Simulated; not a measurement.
# HNiO6Sr2, PBE: a self-consistent calculation at fixed positions

Program: an electronic-structure code (development build), plane waves with its own PAW datasets. The cell is a known structure type with other elements put in, then strained and with its atoms displaced. It was generated, and needn't be a real material.

## Input

Lengths are in Å, energies in eV and positions fractional. Keys for the starting density, mixing and convergence are left out.

```yaml
crystal:
  lattice:
    - [-0.117673, 5.464621, -0.110145]
    - [5.544587, -0.117673, -0.031082]
    - [2.735648, 2.752111, -3.838577]
  atoms:
    - { symbol: H, position: [0.501331, 0.508107, 0.002999] }
    - { symbol: Ni, position: [0.007537, 0.025356, 0.997231] }
    - { symbol: O, position: [0.211133, 0.276983, 0.023078] }
    - { symbol: O, position: [0.298537, 0.752434, 0.979945] }
    - { symbol: O, position: [0.756216, 0.734264, 0.989446] }
    - { symbol: O, position: [0.732605, 0.214792, 0.990336] }
    - { symbol: O, position: [0.260867, 0.26885, 0.481595] }
    - { symbol: O, position: [0.74553, 0.732517, 0.510859] }
    - { symbol: Sr, position: [0.713777, 0.21449, 0.533464] }
    - { symbol: Sr, position: [0.232085, 0.738911, 0.513642] }
kpoints:
  mp_grid: { grid: [4, 4, 5], shift: [0.0, 0.0, 0.0] }
magnetization:
  spin_polarized: true
  magnetic_field: 37.36
scf:
  occupations: { method: cold, width: 0.0199 }
hamiltonian:
  pseudopotentials: { kind: paw }
  xc: pbe
basis:
  ecutwfc: 420
```

## Result

- Free energy: -16343.2890 eV per cell, -1634.3289 eV per atom (its zero depends on the PAW datasets)
- Energy extrapolated to zero smearing: -16343.2890 eV per cell
- Valence electrons: 75
- k-points at the start of the run: 42
- Spin: collinear
- Total spin moment of the cell: about 3.1 μB

Electrons near each atom are the smooth valence density's integral over a sphere (radii in Å: H 0.66, Ni 1.38, O 0.95, Sr 1.40). The spheres may overlap, only waves up to 11 Å⁻¹ are summed, and the values aren't ionic charges. The spin moments are the program's own, from other spheres that don't overlap.

| Atom | Electrons | Spin moment, μB |
|---|---|---|
| H 1 | 0.34 | -0.03 |
| Ni 2 | 18.31 | 0.23 |
| O 3 | 5.50 | 0.30 |
| O 4 | 5.44 | 0.50 |
| O 5 | 5.42 | 0.55 |
| O 6 | 5.51 | 0.23 |
| O 7 | 5.46 | 0.44 |
| O 8 | 5.45 | 0.47 |
| Sr 9 | 8.13 | 0.00 |
| Sr 10 | 8.07 | 0.00 |

Long-wave Fourier components of the smooth valence density, as its integral over the cell times exp(-iG·r), in electrons:

| h k l | d, Å | Re | Im |
|---|---|---|---|
| 1 0 1 | 4.509 | 12.8 | -0.41 |
| 0 1 1 | 4.490 | 13.0 | -1.79 |
| 0 1 0 | 4.436 | 14.2 | -2.13 |
| 1 0 0 | 4.335 | 12.7 | -0.45 |
| 1 -1 0 | 3.975 | 12.9 | 4.63 |
| 1 1 1 | 3.807 | 12.9 | -4.15 |
| 0 0 1 | 3.765 | 13.5 | 2.29 |
| 0 2 1 | 2.770 | 13.6 | -4.10 |
| 1 -1 1 | 2.763 | 13.0 | 2.29 |
| 1 1 2 | 2.729 | 12.7 | -0.64 |
| 2 0 1 | 2.729 | 13.7 | -0.15 |
| 1 -1 -1 | 2.705 | 12.5 | 6.67 |
| 1 1 0 | 2.628 | 11.6 | -0.51 |
| 1 -2 0 | 2.390 | 6.05 | 2.77 |

This state isn't known to be the ground state.
